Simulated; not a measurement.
# Y2Sb2O8, a composed functional: a self-consistent calculation at fixed positions

Program: an electronic-structure code (development build), plane waves with its own PAW datasets. The cell is a known structure type with other elements put in, then strained and with its atoms displaced. It was generated, and needn't be a real material.

## Input

Lengths are in Å, energies in eV and positions fractional. Keys for the starting density, mixing and convergence are left out.

```yaml
crystal:
  lattice:
    - [-3.527807, 3.403192, 3.452977]
    - [3.435201, -3.534726, 3.495762]
    - [3.704484, 3.711403, -3.597541]
  atoms:
    - { symbol: "Y", position: [0.997494, 0.00227, 0.012886] }
    - { symbol: "Y", position: [0.712011, 0.240207, 0.518876] }
    - { symbol: Sb, position: [0.508561, 0.517178, 0.995409] }
    - { symbol: Sb, position: [0.275057, 0.776081, 0.529135] }
    - { symbol: O, position: [0.484385, 0.298102, 0.170037] }
    - { symbol: O, position: [0.053201, 0.39197, 0.325475] }
    - { symbol: O, position: [0.149398, 0.335412, 0.842954] }
    - { symbol: O, position: [0.048315, 0.749257, 0.669407] }
    - { symbol: O, position: [0.285851, 0.950452, 0.332194] }
    - { symbol: O, position: [0.720149, 0.518205, 0.832527] }
    - { symbol: O, position: [0.648917, 0.970099, 0.721243] }
    - { symbol: O, position: [0.677988, 0.862539, 0.146302] }
kpoints:
  mp_grid: { grid: [4, 4, 4], shift: [0.0, 0.5, 0.0] }
magnetization:
  spin_polarized: false
scf:
  occupations: { method: fermi_dirac }
  lower_state_search: "off"
hamiltonian:
  pseudopotentials: { kind: paw }
  xc: { exchange: { b88: 0.62, rpw86: 0.38 }, correlation: pbesol }
basis:
  ecutwfc: 420
```

## Result

- Free energy: -25388.0016 eV per cell, -2115.6668 eV per atom (its zero depends on the PAW datasets)
- Energy extrapolated to zero smearing: -25388.0016 eV per cell
- Valence electrons: 100
- k-points at the start of the run: 32
- Spin: not polarised

Electrons near each atom are the smooth valence density's integral over a sphere (radii in Å: Y 1.40, Sb 1.40, O 0.95). The spheres may overlap, only waves up to 11 Å⁻¹ are summed, and the values aren't ionic charges.

| Atom | Electrons |
|---|---|
| Y 1 | 8.86 |
| Y 2 | 8.95 |
| Sb 3 | 14.71 |
| Sb 4 | 14.23 |
| O 5 | 5.66 |
| O 6 | 5.69 |
| O 7 | 5.81 |
| O 8 | 5.72 |
| O 9 | 5.79 |
| O 10 | 5.80 |
| O 11 | 5.82 |
| O 12 | 5.90 |

Long-wave Fourier components of the smooth valence density, as its integral over the cell times exp(-iG·r), in electrons:

| h k l | d, Å | Re | Im |
|---|---|---|---|
| 0 0 1 | 5.160 | 3.17 | 3.47 |
| 0 1 -1 | 5.063 | -3.97 | -2.29 |
| 1 0 -1 | 5.041 | -1.20 | 6.01 |
| 1 -1 0 | 4.915 | -1.57 | -1.17 |
| 0 1 0 | 4.911 | -1.42 | 4.26 |
| 1 0 0 | 4.873 | -7.03 | -2.14 |
| 1 -1 -1 | 3.566 | 39.3 | 6.26 |
| 1 -1 1 | 3.552 | 38.9 | 2.31 |
| 1 1 -1 | 3.471 | 0.58 | -2.40 |
| 0 1 -2 | 2.993 | -12.8 | 14.6 |
| 1 0 -2 | 2.992 | -11.8 | -10.5 |
| 1 1 -2 | 2.945 | 14.3 | 3.30 |
| 0 1 1 | 2.899 | -13.9 | -9.43 |
| 1 0 1 | 2.887 | -10.7 | 13.2 |

This state isn't known to be the ground state.
